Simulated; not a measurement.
# Si2Be, HSE06: a self-consistent calculation at fixed positions

Program: an electronic-structure code (development build), plane waves with its own PAW datasets. The cell is a known structure type with other elements put in, at an estimated volume. It was generated, and needn't be a real material.

## Input

Lengths are in Å, energies in eV and positions fractional. Keys for the starting density, mixing and convergence are left out.

```yaml
crystal:
  lattice:
    - [0.0, 3.049212, 0.0]
    - [3.049212, 0.0, 0.0]
    - [1.524606, 1.524606, -3.714454]
  atoms:
    - { symbol: Si, position: [0.3347, 0.3347, 0.3306] }
    - { symbol: Si, position: [0.6653, 0.6653, 0.6694] }
    - { symbol: Be, position: [0.0, 0.0, 0.0] }
kpoints:
  mp_grid: { grid: [4, 4, 3], shift: [0, 0, 0] }
magnetization:
  spin_polarized: false
scf:
  occupations: { method: fermi_dirac, width: 0.0217 }
hamiltonian:
  pseudopotentials: { kind: paw }
  xc: hse06
basis:
  ecutwfc: 420
```

## Result

The hybrid ran on the mesh above. Its free energy and density were then corrected to a 6×6×5 mesh, by adding the change that a PBE run showed between the two meshes.

- Free energy: -1363.7017 eV per cell, -454.5672 eV per atom (its zero depends on the PAW datasets)
- Valence electrons: 10
- k-points at the start of the run: 17
- Spin: not polarised

Electrons near each atom are the smooth valence density's integral over a sphere (radii in Å: Si 1.40, Be 1.31). The spheres may overlap, only waves up to 11 Å⁻¹ are summed, and the values aren't ionic charges.

| Atom | Electrons |
|---|---|
| Si 1 | 3.75 |
| Si 2 | 3.75 |
| Be 3 | 2.16 |

Long-wave Fourier components of the smooth valence density, as its integral over the cell times exp(-iG·r), in electrons:

| h k l | d, Å | Re | Im |
|---|---|---|---|
| 0 0 1 | 3.715 | -0.80 | 0.00 |
| 0 1 0 | 2.821 | -0.41 | 0.00 |
| 0 1 1 | 2.821 | -0.42 | 0.00 |
| 1 0 0 | 2.821 | -0.41 | 0.00 |
| 1 0 1 | 2.821 | -0.42 | 0.00 |
| 1 1 1 | 2.156 | 0.39 | 0.00 |
| 1 -1 0 | 2.156 | 0.40 | 0.00 |
| 0 1 2 | 1.922 | -0.15 | 0.00 |
| 0 1 -1 | 1.922 | -0.14 | 0.00 |
| 1 0 2 | 1.922 | -0.15 | 0.00 |
| 1 0 -1 | 1.922 | -0.14 | 0.00 |
| 1 1 0 | 1.865 | 0.05 | 0.00 |
| 1 1 2 | 1.865 | 0.06 | 0.00 |
| 1 -1 1 | 1.865 | 0.05 | 0.00 |

This state isn't known to be the ground state.
